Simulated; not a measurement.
# La3Ni2N3B2, a composed functional: a self-consistent calculation at fixed positions

Program: an electronic-structure code (development build), plane waves with its own PAW datasets. The cell is a slab in vacuum. It was generated, and needn't be a real material.

## Input

Lengths are in Å, energies in eV and positions fractional. Keys for the starting density, mixing and convergence are left out.

```yaml
crystal:
  lattice:
    - [10.593806, 0.0, 0.0]
    - [0.664262, 3.660662, 0.0]
    - [0.0, 0.0, 20.23051583]
  atoms:
    - { symbol: La, position: [0.324319, 0.354026, 0.57984265] }
    - { symbol: La, position: [0.750227, 0.65065, 0.44241033] }
    - { symbol: Ni, position: [0.517342, 0.259224, 0.46864828] }
    - { symbol: Ni, position: [0.551905, 0.758947, 0.55207687] }
    - { symbol: "N", position: [0.791016, 0.095474, 0.53664208] }
    - { symbol: "N", position: [0.269506, 0.887291, 0.48332001] }
    - { symbol: La, position: [0.035753, 0.005123, 0.5097781] }
    - { symbol: "N", position: [0.000706, 0.489308, 0.42015735] }
    - { symbol: B, position: [0.666596, 0.18536, 0.54843302] }
    - { symbol: B, position: [0.413132, 0.803578, 0.47147232] }
kpoints:
  mp_grid: { grid: [2, 5, 1], shift: [0.0, 0.5, 0.0] }
magnetization:
  spin_polarized: false
scf:
  occupations: { method: gaussian, width: 0.0948 }
  lower_state_search: "off"
hamiltonian:
  pseudopotentials: { kind: paw }
  xc: { exchange: { rpw86: 0.5, pbe: 0.5 }, correlation: pbe }
efield:
  axis: 3
  dipole_correction: true
basis:
  ecutwfc: 420
```

## Result

- Free energy: -32015.8900 eV per cell, -3201.5890 eV per atom (its zero depends on the PAW datasets)
- Energy extrapolated to zero smearing: -32015.8785 eV per cell
- Valence electrons: 90
- k-points at the start of the run: 6
- Spin: not polarised

Electrons near each atom are the smooth valence density's integral over a sphere (radii in Å: La 1.40, Ni 1.38, N 1.02, B 1.15). The spheres may overlap, only waves up to 11 Å⁻¹ are summed, and the values aren't ionic charges.

| Atom | Electrons |
|---|---|
| La 1 | 8.20 |
| La 2 | 8.22 |
| Ni 3 | 17.71 |
| Ni 4 | 17.70 |
| N 5 | 5.04 |
| N 6 | 4.80 |
| La 7 | 8.22 |
| N 8 | 4.45 |
| B 9 | 3.61 |
| B 10 | 3.05 |

Long-wave Fourier components of the smooth valence density, as its integral over the cell times exp(-iG·r), in electrons:

| h k l | d, Å | Re | Im |
|---|---|---|---|
| 0 0 1 | 20.230 | -84.4 | 2.77 |
| 1 0 0 | 10.424 | -27.0 | 7.09 |
| 0 0 2 | 10.115 | 69.3 | -4.47 |
| 1 0 1 | 9.266 | 29.0 | -12.5 |
| 1 0 -1 | 9.266 | 22.4 | -1.48 |
| 1 0 2 | 7.259 | -27.2 | 15.7 |
| 1 0 -2 | 7.259 | -17.1 | -2.61 |
| 0 0 3 | 6.744 | -48.9 | 4.67 |
| 1 0 3 | 5.662 | 21.2 | -15.1 |
| 1 0 -3 | 5.662 | 12.6 | 4.47 |
| 2 0 0 | 5.212 | 20.1 | -7.39 |
| 0 0 4 | 5.058 | 27.9 | -3.56 |
| 2 0 1 | 5.047 | -19.1 | 6.12 |
| 2 0 -1 | 5.047 | -20.0 | 8.83 |

This state isn't known to be the ground state.
